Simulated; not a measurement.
# O4ILaBi2, PBE: a self-consistent calculation at fixed positions

Program: an electronic-structure code (development build), plane waves with its own PAW datasets. The cell is a known structure type with other elements put in, at an estimated volume. It was generated, and needn't be a real material.

## Input

Lengths are in Å, energies in eV and positions fractional. Keys for the starting density, mixing and convergence are left out.

```yaml
crystal:
  lattice:
    - [3.983778, 0.0, 0.0]
    - [0.0, 3.983778, 0.0]
    - [0.0, 0.0, 9.654814]
  atoms:
    - { symbol: O, position: [0.5, 0.0, 0.85] }
    - { symbol: O, position: [0.0, 0.5, 0.85] }
    - { symbol: O, position: [0.5, 0.0, 0.15] }
    - { symbol: O, position: [0.0, 0.5, 0.15] }
    - { symbol: I, position: [0.0, 0.0, 0.5] }
    - { symbol: La, position: [0.0, 0.0, 0.0] }
    - { symbol: Bi, position: [0.5, 0.5, 0.7365] }
    - { symbol: Bi, position: [0.5, 0.5, 0.2635] }
kpoints:
  mp_grid: { grid: [5, 5, 2], shift: [0.5, 0.5, 0.0] }
magnetization:
  spin_polarized: false
scf:
  occupations: { method: cold, width: 0.0112 }
  lower_state_search: "off"
hamiltonian:
  pseudopotentials: { kind: paw }
  xc: pbe
basis:
  ecutwfc: 420
```

## Result

- Free energy: -40830.9015 eV per cell, -5103.8627 eV per atom (its zero depends on the PAW datasets)
- Energy extrapolated to zero smearing: -40830.9015 eV per cell
- Valence electrons: 82
- k-points at the start of the run: 12
- Spin: not polarised

Electrons near each atom are the smooth valence density's integral over a sphere (radii in Å: O 0.95, I 1.40, La 1.40, Bi 1.40). The spheres may overlap, only waves up to 11 Å⁻¹ are summed, and the values aren't ionic charges.

| Atom | Electrons |
|---|---|
| O 1 | 5.67 |
| O 2 | 5.67 |
| O 3 | 5.67 |
| O 4 | 5.67 |
| I 5 | 15.12 |
| La 6 | 8.31 |
| Bi 7 | 12.67 |
| Bi 8 | 12.67 |

Long-wave Fourier components of the smooth valence density, as its integral over the cell times exp(-iG·r), in electrons:

| h k l | d, Å | Re | Im |
|---|---|---|---|
| 0 0 1 | 9.655 | 5.20 | 0.00 |
| 0 0 2 | 4.827 | -8.02 | 0.00 |
| 0 1 0 | 3.984 | -1.37 | 0.00 |
| 1 0 0 | 3.984 | -1.37 | 0.00 |
| 0 1 1 | 3.683 | -4.61 | 0.00 |
| 0 1 -1 | 3.683 | -4.61 | 0.00 |
| 1 0 1 | 3.683 | -4.61 | 0.00 |
| 1 0 -1 | 3.683 | -4.61 | 0.00 |
| 0 0 3 | 3.218 | -19.9 | 0.00 |
| 0 1 2 | 3.073 | 30.4 | 0.00 |
| 0 1 -2 | 3.073 | 30.4 | 0.00 |
| 1 0 2 | 3.073 | 30.4 | 0.00 |
| 1 0 -2 | 3.073 | 30.4 | 0.00 |
| 1 1 0 | 2.817 | 10.4 | 0.00 |

This state isn't known to be the ground state.
